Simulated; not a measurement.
# Se2Si2Zr2, PBE: a self-consistent calculation at fixed positions

Program: an electronic-structure code (development build), plane waves with its own PAW datasets. The cell is a known structure type with other elements put in, at an estimated volume. It was generated, and needn't be a real material.

## Input

Lengths are in Å, energies in eV and positions fractional. Keys for the starting density, mixing and convergence are left out.

```yaml
crystal:
  lattice:
    - [3.660297, 0.0, 0.0]
    - [0.0, 3.660297, 0.0]
    - [0.0, 0.0, 8.319325]
  atoms:
    - { symbol: Se, position: [0.0, 0.5, 0.622] }
    - { symbol: Se, position: [0.5, 0.0, 0.378] }
    - { symbol: Si, position: [0.0, 0.0, 0.0] }
    - { symbol: Si, position: [0.5, 0.5, 0.0] }
    - { symbol: Zr, position: [0.0, 0.5, 0.2725] }
    - { symbol: Zr, position: [0.5, 0.0, 0.7275] }
kpoints:
  mp_grid: { grid: [5, 5, 2], shift: [0.0, 0.0, 0.0] }
magnetization:
  spin_polarized: false
scf:
  occupations: { method: fermi_dirac }
  lower_state_search: "off"
hamiltonian:
  pseudopotentials: { kind: paw }
  xc: pbe
basis:
  ecutwfc: 420
```

## Result

- Free energy: -20583.7068 eV per cell, -3430.6178 eV per atom (its zero depends on the PAW datasets)
- Energy extrapolated to zero smearing: -20583.6717 eV per cell
- Valence electrons: 64
- k-points at the start of the run: 12
- Spin: not polarised

Electrons near each atom are the smooth valence density's integral over a sphere (radii in Å: Se 1.40, Si 1.40, Zr 1.40). The spheres may overlap, only waves up to 11 Å⁻¹ are summed, and the values aren't ionic charges.

| Atom | Electrons |
|---|---|
| Se 1 | 15.25 |
| Se 2 | 15.25 |
| Si 3 | 3.41 |
| Si 4 | 3.41 |
| Zr 5 | 10.06 |
| Zr 6 | 10.06 |

Long-wave Fourier components of the smooth valence density, as its integral over the cell times exp(-iG·r), in electrons:

| h k l | d, Å | Re | Im |
|---|---|---|---|
| 0 0 1 | 8.319 | -17.9 | 0.00 |
| 0 0 2 | 4.160 | -10.3 | 0.00 |
| 0 1 1 | 3.350 | 0.00 | -2.99 |
| 0 1 -1 | 3.350 | 0.00 | 2.99 |
| 1 0 1 | 3.350 | 0.00 | 2.99 |
| 1 0 -1 | 3.350 | 0.00 | -2.99 |
| 0 0 3 | 2.773 | 19.6 | 0.00 |
| 0 1 2 | 2.748 | 0.00 | 17.6 |
| 0 1 -2 | 2.748 | 0.00 | -17.6 |
| 1 0 2 | 2.748 | 0.00 | -17.6 |
| 1 0 -2 | 2.748 | 0.00 | 17.6 |
| 1 1 0 | 2.588 | -28.1 | 0.00 |
| 1 -1 0 | 2.588 | -28.1 | 0.00 |
| 1 1 1 | 2.471 | 15.9 | 0.00 |

This state isn't known to be the ground state.
